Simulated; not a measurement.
# C2SeAlN2OPH6, PBEsol: a self-consistent calculation at fixed positions

Program: an electronic-structure code (development build), plane waves with its own PAW datasets. The system is an isolated atom, molecule or cluster in a periodic box.

## Input

Lengths are in Å, energies in eV and positions fractional. Keys for the starting density, mixing and convergence are left out.

```yaml
crystal:
  lattice:
    - [11.719187, 0.0, 0.0]
    - [0.0, 13.100504, 0.0]
    - [0.0, 0.0, 13.210543]
  atoms:
    - { symbol: C, position: [0.54345141, 0.49255164, 0.432977683] }
    - { symbol: C, position: [0.573057641, 0.516250039, 0.322605164] }
    - { symbol: Se, position: [0.697541489, 0.577208426, 0.295267134] }
    - { symbol: Al, position: [0.426555867, 0.388911048, 0.439242476] }
    - { symbol: "N", position: [0.329524652, 0.290550159, 0.452850116] }
    - { symbol: "N", position: [0.505057101, 0.587303232, 0.485936703] }
    - { symbol: O, position: [0.507334564, 0.568596491, 0.585298288] }
    - { symbol: P, position: [0.620723002, 0.636225839, 0.631991107] }
    - { symbol: H, position: [0.61868403, 0.469283753, 0.471540324] }
    - { symbol: H, position: [0.506692824, 0.513172575, 0.268313569] }
    - { symbol: H, position: [0.302458511, 0.270567283, 0.521893043] }
    - { symbol: H, position: [0.422142689, 0.598845269, 0.464541771] }
    - { symbol: H, position: [0.609194094, 0.607102218, 0.731686431] }
    - { symbol: H, position: [0.568423063, 0.729432717, 0.640929062] }
kpoints:
  mp_grid: { grid: [1, 1, 1], shift: [0.0, 0.0, 0.0] }
magnetization:
  spin_polarized: false
scf:
  occupations: { method: gaussian, width: 0.0535 }
  lower_state_search: "off"
hamiltonian:
  pseudopotentials: { kind: paw }
  xc: pbesol
basis:
  ecutwfc: 420
```

## Result

- Free energy: -8586.3995 eV per cell, -613.3143 eV per atom (its zero depends on the PAW datasets)
- Energy extrapolated to zero smearing: -8586.3995 eV per cell
- Valence electrons: 54
- k-points at the start of the run: 1
- Spin: not polarised

Electrons near each atom are the smooth valence density's integral over a sphere (radii in Å: C 1.06, Se 1.40, Al 1.40, N 1.02, O 0.95, P 1.39, H 0.66). The spheres may overlap, only waves up to 11 Å⁻¹ are summed, and the values aren't ionic charges.

| Atom | Electrons |
|---|---|
| C 1 | 4.58 |
| C 2 | 4.38 |
| Se 3 | 15.33 |
| Al 4 | 2.72 |
| N 5 | 4.98 |
| N 6 | 5.65 |
| O 7 | 5.98 |
| P 8 | 5.48 |
| H 9 | 0.90 |
| H 10 | 0.91 |
| H 11 | 0.97 |
| H 12 | 0.96 |
| H 13 | 0.77 |
| H 14 | 0.78 |

Long-wave Fourier components of the smooth valence density, as its integral over the cell times exp(-iG·r), in electrons:

| h k l | d, Å | Re | Im |
|---|---|---|---|
| 0 0 1 | 13.210 | -33.8 | -16.0 |
| 0 1 0 | 13.101 | -41.1 | 10.5 |
| 1 0 0 | 11.719 | -35.3 | 15.8 |
| 0 1 1 | 9.302 | 24.9 | 11.9 |
| 0 1 -1 | 9.302 | 23.8 | -17.6 |
| 1 0 1 | 8.767 | 35.6 | 2.90 |
| 1 0 -1 | 8.767 | 13.7 | -8.14 |
| 1 1 0 | 8.734 | 12.1 | -24.2 |
| 1 -1 0 | 8.734 | 43.3 | -9.08 |
| 1 1 1 | 7.286 | -19.1 | 8.90 |
| 1 1 -1 | 7.286 | -0.78 | 9.47 |
| 1 -1 1 | 7.286 | -41.4 | -9.95 |
| 1 -1 -1 | 7.286 | -14.2 | 12.7 |
| 0 0 2 | 6.605 | 0.93 | 8.85 |

This state isn't known to be the ground state.
